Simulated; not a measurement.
# Ni4Y2, a composed functional: a self-consistent calculation at fixed positions

Program: an electronic-structure code (development build), plane waves with its own PAW datasets. The cell matches entry 1538213 of the Crystallography Open Database, at 1.044 times its volume per atom.

## Input

Lengths are in Å, energies in eV and positions fractional. Keys for the starting density, mixing and convergence are left out.

```yaml
crystal:
  lattice:
    - [0.0, 3.64245237, 3.64245237]
    - [3.64245237, 0.0, 3.64245237]
    - [3.64245237, 3.64245237, 0.0]
  atoms:
    - { symbol: Ni, position: [0.625, 0.625, 0.625], spin: 2.0 }
    - { symbol: Ni, position: [0.125, 0.625, 0.625], spin: 2.0 }
    - { symbol: Ni, position: [0.625, 0.625, 0.125], spin: 2.0 }
    - { symbol: Ni, position: [0.625, 0.125, 0.625], spin: 2.0 }
    - { symbol: "Y", position: [0.0, 0.0, 0.0] }
    - { symbol: "Y", position: [0.25, 0.25, 0.25] }
kpoints:
  mp_grid: { grid: [4, 4, 4], shift: [0, 0, 0] }
magnetization:
  spin_polarized: true
scf:
  occupations: { method: methfessel_paxton, width: 0.0165 }
hamiltonian:
  pseudopotentials: { kind: paw }
  xc:
    exchange: hjs_pbesol
    correlation: pbesol
    exx: { coeff: 0.268, omega: 0.289 }
basis:
  ecutwfc: 420
```

## Result

- Free energy: -30883.0369 eV per cell, -5147.1728 eV per atom (its zero depends on the PAW datasets)
- Energy extrapolated to zero smearing: -30883.0369 eV per cell
- Valence electrons: 94
- k-points at the start of the run: 8
- Spin: collinear
- Total spin moment of the cell: about -0.1 μB

Electrons near each atom are the smooth valence density's integral over a sphere (radii in Å: Ni 1.38, Y 1.40). The spheres may overlap, only waves up to 11 Å⁻¹ are summed, and the values aren't ionic charges. The spin moments are the program's own, from other spheres that don't overlap.

| Atom | Electrons | Spin moment, μB |
|---|---|---|
| Ni 1 | 17.72 | 0.32 |
| Ni 2 | 17.72 | 0.32 |
| Ni 3 | 17.72 | 0.32 |
| Ni 4 | 17.72 | 0.32 |
| Y 5 | 8.98 | -0.23 |
| Y 6 | 8.98 | -0.23 |

Long-wave Fourier components of the smooth valence density, as its integral over the cell times exp(-iG·r), in electrons:

| h k l | d, Å | Re | Im |
|---|---|---|---|
| 0 0 1 | 4.206 | -14.8 | 14.8 |
| 0 1 0 | 4.206 | -14.8 | 14.8 |
| 1 0 0 | 4.206 | -14.8 | 14.8 |
| 1 1 1 | 4.206 | -14.8 | -14.8 |
| 0 1 -1 | 2.576 | 8.53 | 0.00 |
| 1 0 -1 | 2.576 | 8.53 | 0.00 |
| 1 1 2 | 2.576 | 8.53 | 0.00 |
| 1 2 1 | 2.576 | 8.53 | 0.00 |
| 1 -1 0 | 2.576 | 8.53 | 0.00 |
| 2 1 1 | 2.576 | 8.53 | 0.00 |
| 0 1 2 | 2.196 | 19.4 | 19.4 |
| 0 2 1 | 2.196 | 19.4 | 19.4 |
| 1 0 2 | 2.196 | 19.4 | 19.4 |
| 1 1 -1 | 2.196 | 19.4 | -19.4 |

This state isn't known to be the ground state.
